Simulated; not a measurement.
# NaBeH3, a composed functional: a self-consistent calculation at fixed positions

Program: an electronic-structure code (development build), plane waves with its own PAW datasets. The cell matches entry 4343940 of the Crystallography Open Database, at 1.030 times its volume per atom.

## Input

Lengths are in Å, energies in eV and positions fractional. Keys for the starting density, mixing and convergence are left out.

```yaml
crystal:
  lattice:
    - [3.29902236, 0.0, 0.0]
    - [0.0, 3.29902236, 0.0]
    - [0.0, 0.0, 3.29902236]
  atoms:
    - { symbol: Na, position: [0.5, 0.5, 0.5] }
    - { symbol: Be, position: [0.0, 0.0, 0.0] }
    - { symbol: H, position: [0.0, 0.0, 0.5] }
    - { symbol: H, position: [0.5, 0.0, 0.0] }
    - { symbol: H, position: [0.0, 0.5, 0.0] }
kpoints:
  mp_grid: { grid: [6, 6, 6], shift: [0.5, 0.5, 0.5] }
magnetization:
  spin_polarized: false
scf:
  occupations: { method: cold, width: 0.0567 }
  lower_state_search: "off"
hamiltonian:
  pseudopotentials: { kind: paw }
  xc:
    exchange: { pbe: { weight: 1.0, kappa: 0.965, mu: 0.1613 } }
    correlation: pbe
basis:
  ecutwfc: 420
```

## Result

- Free energy: -1618.2443 eV per cell, -323.6489 eV per atom (its zero depends on the PAW datasets)
- Energy extrapolated to zero smearing: -1618.2443 eV per cell
- Valence electrons: 14
- k-points at the start of the run: 10
- Spin: not polarised

Electrons near each atom are the smooth valence density's integral over a sphere (radii in Å: Na 1.40, Be 1.31, H 0.66). The spheres may overlap, only waves up to 11 Å⁻¹ are summed, and the values aren't ionic charges.

| Atom | Electrons |
|---|---|
| Na 1 | 8.46 |
| Be 2 | 2.17 |
| H 3 | 0.70 |
| H 4 | 0.70 |
| H 5 | 0.70 |

Long-wave Fourier components of the smooth valence density, as its integral over the cell times exp(-iG·r), in electrons:

| h k l | d, Å | Re | Im |
|---|---|---|---|
| 0 0 1 | 3.299 | -5.45 | 0.00 |
| 0 1 0 | 3.299 | -5.45 | 0.00 |
| 1 0 0 | 3.299 | -5.45 | 0.00 |
| 0 1 1 | 2.333 | 5.47 | 0.00 |
| 0 1 -1 | 2.333 | 5.47 | 0.00 |
| 1 0 1 | 2.333 | 5.47 | 0.00 |
| 1 0 -1 | 2.333 | 5.47 | 0.00 |
| 1 1 0 | 2.333 | 5.47 | 0.00 |
| 1 -1 0 | 2.333 | 5.47 | 0.00 |
| 1 1 1 | 1.905 | -6.46 | 0.00 |
| 1 1 -1 | 1.905 | -6.46 | 0.00 |
| 1 -1 1 | 1.905 | -6.46 | 0.00 |
| 1 -1 -1 | 1.905 | -6.46 | 0.00 |
| 0 0 2 | 1.649 | 5.44 | 0.00 |

This state isn't known to be the ground state.
